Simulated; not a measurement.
# Au2, a composed functional: a self-consistent calculation at fixed positions

Program: an electronic-structure code (development build), plane waves with its own PAW datasets. The cell is strained, with displaced atoms. It was generated, and needn't be a real material.

## Input

Lengths are in Å, energies in eV and positions fractional. Keys for the starting density, mixing and convergence are left out.

```yaml
crystal:
  lattice:
    - [-1.971177, -0.013546, 2.005585]
    - [2.065982, -0.016752, 2.10039]
    - [-0.003206, 4.243641, -0.030298]
  atoms:
    - { symbol: Au, position: [0.93998, 0.992011, 0.989689] }
    - { symbol: Au, position: [0.552329, 0.459616, 0.47837] }
kpoints:
  mp_grid: { grid: [6, 6, 4], shift: [0.5, 0.0, 0.0] }
magnetization:
  spin_polarized: false
scf:
  occupations: { method: fermi_dirac }
  lower_state_search: "off"
hamiltonian:
  pseudopotentials: { kind: paw }
  xc: { exchange: { rpbe: 0.88, slater: 0.12 }, correlation: lyp }
basis:
  ecutwfc: 420
```

## Result

- Free energy: -26203.7121 eV per cell, -13101.8560 eV per atom (its zero depends on the PAW datasets)
- Energy extrapolated to zero smearing: -26203.6986 eV per cell
- Valence electrons: 38
- k-points at the start of the run: 72
- Spin: not polarised

Electrons near each atom are the smooth valence density's integral over a sphere (radii in Å: Au 1.40). The spheres may overlap, only waves up to 11 Å⁻¹ are summed, and the values aren't ionic charges.

| Atom | Electrons |
|---|---|
| Au 1 | 17.89 |
| Au 2 | 17.89 |

Long-wave Fourier components of the smooth valence density, as its integral over the cell times exp(-iG·r), in electrons:

| h k l | d, Å | Re | Im |
|---|---|---|---|
| 0 0 1 | 4.243 | 0.10 | -1.04 |
| 0 1 0 | 2.946 | 0.35 | -2.32 |
| 1 0 0 | 2.812 | -0.18 | 7.64 |
| 0 1 -1 | 2.433 | 18.7 | 0.97 |
| 0 1 1 | 2.407 | 17.8 | 4.59 |
| 1 0 -1 | 2.354 | 16.6 | -1.27 |
| 1 0 1 | 2.334 | 16.8 | 2.10 |
| 0 0 2 | 2.122 | 15.2 | 3.10 |
| 1 1 0 | 2.051 | 14.0 | 2.50 |
| 1 -1 0 | 2.017 | 12.8 | -1.64 |
| 1 1 -1 | 1.857 | -0.27 | 3.50 |
| 1 1 1 | 1.836 | -0.71 | 2.49 |
| 1 -1 1 | 1.822 | 0.13 | 4.86 |
| 1 -1 -1 | 1.821 | 1.27 | 5.48 |

This state isn't known to be the ground state.
